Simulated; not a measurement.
# Zn5Er, PBE: a self-consistent calculation at fixed positions

Program: an electronic-structure code (development build), plane waves with its own PAW datasets. The cell is a crystal's, with a point defect. It was generated, and needn't be a real material.

## Input

Lengths are in Å, energies in eV and positions fractional. Keys for the starting density, mixing and convergence are left out.

```yaml
crystal:
  lattice:
    - [2.698906, 4.803355, -0.068924]
    - [-2.812683, 4.869044, -0.164446]
    - [0.074194, -0.104653, 4.238344]
  atoms:
    - { symbol: Zn, position: [0.993788, 0.004216, 0.006901] }
    - { symbol: Zn, position: [0.341215, 0.329552, 0.986895] }
    - { symbol: Zn, position: [0.668868, 0.668933, 0.994423] }
    - { symbol: Zn, position: [0.498432, 0.508694, 0.502783] }
    - { symbol: Er, position: [0.51603, 0.983939, 0.515911] }
    - { symbol: Zn, position: [0.000611, 0.487283, 0.466832] }
kpoints:
  mp_grid: { grid: [4, 4, 4], shift: [0.5, 0.5, 0.5] }
magnetization:
  spin_polarized: false
scf:
  occupations: { method: cold, width: 0.1874 }
  lower_state_search: "off"
hamiltonian:
  pseudopotentials: { kind: paw }
  xc: pbe
basis:
  ecutwfc: 420
```

## Result

- Free energy: -28679.5119 eV per cell, -4779.9186 eV per atom (its zero depends on the PAW datasets)
- Energy extrapolated to zero smearing: -28679.5170 eV per cell
- Valence electrons: 82
- k-points at the start of the run: 32
- Spin: not polarised

Electrons near each atom are the smooth valence density's integral over a sphere (radii in Å: Zn 1.40, Er 1.40). The spheres may overlap, only waves up to 11 Å⁻¹ are summed, and the values aren't ionic charges.

| Atom | Electrons |
|---|---|
| Zn 1 | 10.92 |
| Zn 2 | 11.40 |
| Zn 3 | 11.47 |
| Zn 4 | 11.33 |
| Er 5 | 20.30 |
| Zn 6 | 11.38 |

Long-wave Fourier components of the smooth valence density, as its integral over the cell times exp(-iG·r), in electrons:

| h k l | d, Å | Re | Im |
|---|---|---|---|
| 0 1 0 | 4.832 | -1.97 | 1.29 |
| 1 1 0 | 4.831 | -18.4 | -0.85 |
| 1 0 0 | 4.740 | -18.5 | 2.43 |
| 0 0 1 | 4.233 | -7.29 | 0.62 |
| 0 1 -1 | 3.272 | 2.57 | -3.90 |
| 1 1 -1 | 3.263 | 15.5 | 1.84 |
| 1 0 1 | 3.166 | 15.0 | -5.11 |
| 1 0 -1 | 3.148 | 14.5 | 3.61 |
| 1 1 1 | 3.110 | 14.1 | 0.94 |
| 0 1 1 | 3.102 | 2.72 | 0.69 |
| 1 2 0 | 2.808 | 10.5 | 0.19 |
| 1 -1 0 | 2.754 | 10.7 | 3.88 |
| 2 1 0 | 2.753 | 21.8 | -2.21 |
| 0 2 0 | 2.416 | 26.1 | 2.36 |

This state isn't known to be the ground state.
